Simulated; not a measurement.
# OCH4, a composed functional: a self-consistent calculation at fixed positions

Program: an electronic-structure code (development build), plane waves with its own PAW datasets. The system is an isolated atom, molecule or cluster in a periodic box.

## Input

Lengths are in Å, energies in eV and positions fractional. Keys for the starting density, mixing and convergence are left out.

```yaml
crystal:
  lattice:
    - [13.962537, 0.0, 0.0]
    - [0.0, 12.739027, 0.0]
    - [0.0, 0.0, 13.103333]
  atoms:
    - { symbol: O, position: [0.466145862, 0.441325518, 0.573673461] }
    - { symbol: C, position: [0.527975345, 0.487524341, 0.491312998] }
    - { symbol: H, position: [0.400091946, 0.466883887, 0.562238027] }
    - { symbol: H, position: [0.599908054, 0.487929099, 0.521150841] }
    - { symbol: H, position: [0.496294865, 0.561481535, 0.4741907] }
    - { symbol: H, position: [0.521474292, 0.438518465, 0.426326539] }
kpoints:
  mp_grid: { grid: [1, 1, 1], shift: [0.0, 0.0, 0.0] }
magnetization:
  spin_polarized: false
scf:
  occupations: { method: fixed }
  lower_state_search: "off"
hamiltonian:
  pseudopotentials: { kind: paw }
  xc: { exchange: r2scan, correlation: pbesol }
basis:
  ecutwfc: 500
```

## Result

- Free energy: -886.7092 eV per cell, -147.7849 eV per atom (its zero depends on the PAW datasets)
- Valence electrons: 14
- k-points at the start of the run: 1
- Spin: not polarised

Electrons near each atom are the smooth valence density's integral over a sphere (radii in Å: O 0.95, C 1.06, H 0.66). The spheres may overlap, only waves up to 11 Å⁻¹ are summed, and the values aren't ionic charges.

| Atom | Electrons |
|---|---|
| O 1 | 5.90 |
| C 2 | 4.66 |
| H 3 | 1.01 |
| H 4 | 0.90 |
| H 5 | 0.93 |
| H 6 | 0.94 |

Long-wave Fourier components of the smooth valence density, as its integral over the cell times exp(-iG·r), in electrons:

| h k l | d, Å | Re | Im |
|---|---|---|---|
| 1 0 0 | 13.963 | -13.2 | -0.43 |
| 0 0 1 | 13.103 | -12.8 | 2.45 |
| 0 1 0 | 12.739 | -13.1 | -2.80 |
| 1 0 1 | 9.555 | 12.9 | -2.02 |
| 1 0 -1 | 9.555 | 11.3 | 2.56 |
| 1 1 0 | 9.411 | 11.9 | 2.99 |
| 1 -1 0 | 9.411 | 12.7 | -2.32 |
| 0 1 1 | 9.134 | 12.9 | 0.22 |
| 0 1 -1 | 9.134 | 11.0 | 4.70 |
| 1 1 1 | 7.644 | -12.5 | -0.69 |
| 1 1 -1 | 7.644 | -9.30 | -4.35 |
| 1 -1 1 | 7.644 | -11.5 | 4.49 |
| 1 -1 -1 | 7.644 | -11.9 | -0.22 |
| 2 0 0 | 6.981 | 11.1 | 0.86 |

This state isn't known to be the ground state.
